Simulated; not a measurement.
# PtCoF6, a composed functional: a self-consistent calculation at fixed positions

Program: an electronic-structure code (development build), plane waves with its own PAW datasets. The cell matches entry 1536613 of the Crystallography Open Database, at 1.034 times its volume per atom.

## Input

Lengths are in Å, energies in eV and positions fractional. Keys for the starting density, mixing and convergence are left out.

```yaml
crystal:
  lattice:
    - [5.055573, 0.0, 0.0]
    - [-2.527786, 4.378257, 0.0]
    - [0.0, -2.918835, 4.654494]
  atoms:
    - { symbol: Pt, position: [0.0, 0.0, 0.0] }
    - { symbol: Co, position: [0.5, 0.0, 0.5] }
    - { symbol: F, position: [0.236, 0.876, 0.751] }
    - { symbol: F, position: [0.875, 0.111, 0.751] }
    - { symbol: F, position: [0.64, 0.515, 0.751] }
    - { symbol: F, position: [0.764, 0.124, 0.249] }
    - { symbol: F, position: [0.125, 0.889, 0.249] }
    - { symbol: F, position: [0.36, 0.485, 0.249] }
kpoints:
  mp_grid: { grid: [4, 5, 4], shift: [0.0, 0.5, 0.0] }
magnetization:
  spin_polarized: false
scf:
  occupations: { method: fermi_dirac }
  lower_state_search: "off"
hamiltonian:
  pseudopotentials: { kind: paw }
  xc: { exchange: slater, correlation: pbe }
basis:
  ecutwfc: 420
```

## Result

- Free energy: -21887.4176 eV per cell, -2735.9272 eV per atom (its zero depends on the PAW datasets)
- Energy extrapolated to zero smearing: -21887.2750 eV per cell
- Valence electrons: 77
- k-points at the start of the run: 42
- Spin: not polarised

Electrons near each atom are the smooth valence density's integral over a sphere (radii in Å: Pt 1.40, Co 1.39, F 0.96). The spheres may overlap, only waves up to 11 Å⁻¹ are summed, and the values aren't ionic charges.

| Atom | Electrons |
|---|---|
| Pt 1 | 17.91 |
| Co 2 | 16.65 |
| F 3 | 6.69 |
| F 4 | 6.69 |
| F 5 | 6.69 |
| F 6 | 6.69 |
| F 7 | 6.69 |
| F 8 | 6.69 |

Long-wave Fourier components of the smooth valence density, as its integral over the cell times exp(-iG·r), in electrons:

| h k l | d, Å | Re | Im |
|---|---|---|---|
| 0 0 1 | 4.654 | -0.31 | 0.00 |
| 0 1 -1 | 4.178 | 1.12 | 0.00 |
| 1 0 0 | 4.178 | 1.12 | 0.00 |
| 1 -1 0 | 4.178 | 1.11 | 0.00 |
| 0 1 0 | 3.709 | 31.6 | 0.00 |
| 1 -1 1 | 3.709 | 31.6 | 0.00 |
| 1 0 -1 | 3.709 | 31.6 | 0.00 |
| 0 1 -2 | 2.729 | 16.6 | 0.00 |
| 1 0 1 | 2.729 | 16.6 | 0.00 |
| 1 -1 -1 | 2.729 | 16.6 | 0.00 |
| 1 -2 1 | 2.528 | 6.97 | 0.00 |
| 1 1 -1 | 2.528 | 6.97 | 0.00 |
| 2 -1 0 | 2.528 | 6.97 | 0.00 |
| 0 1 1 | 2.354 | -4.02 | 0.00 |

This state isn't known to be the ground state.
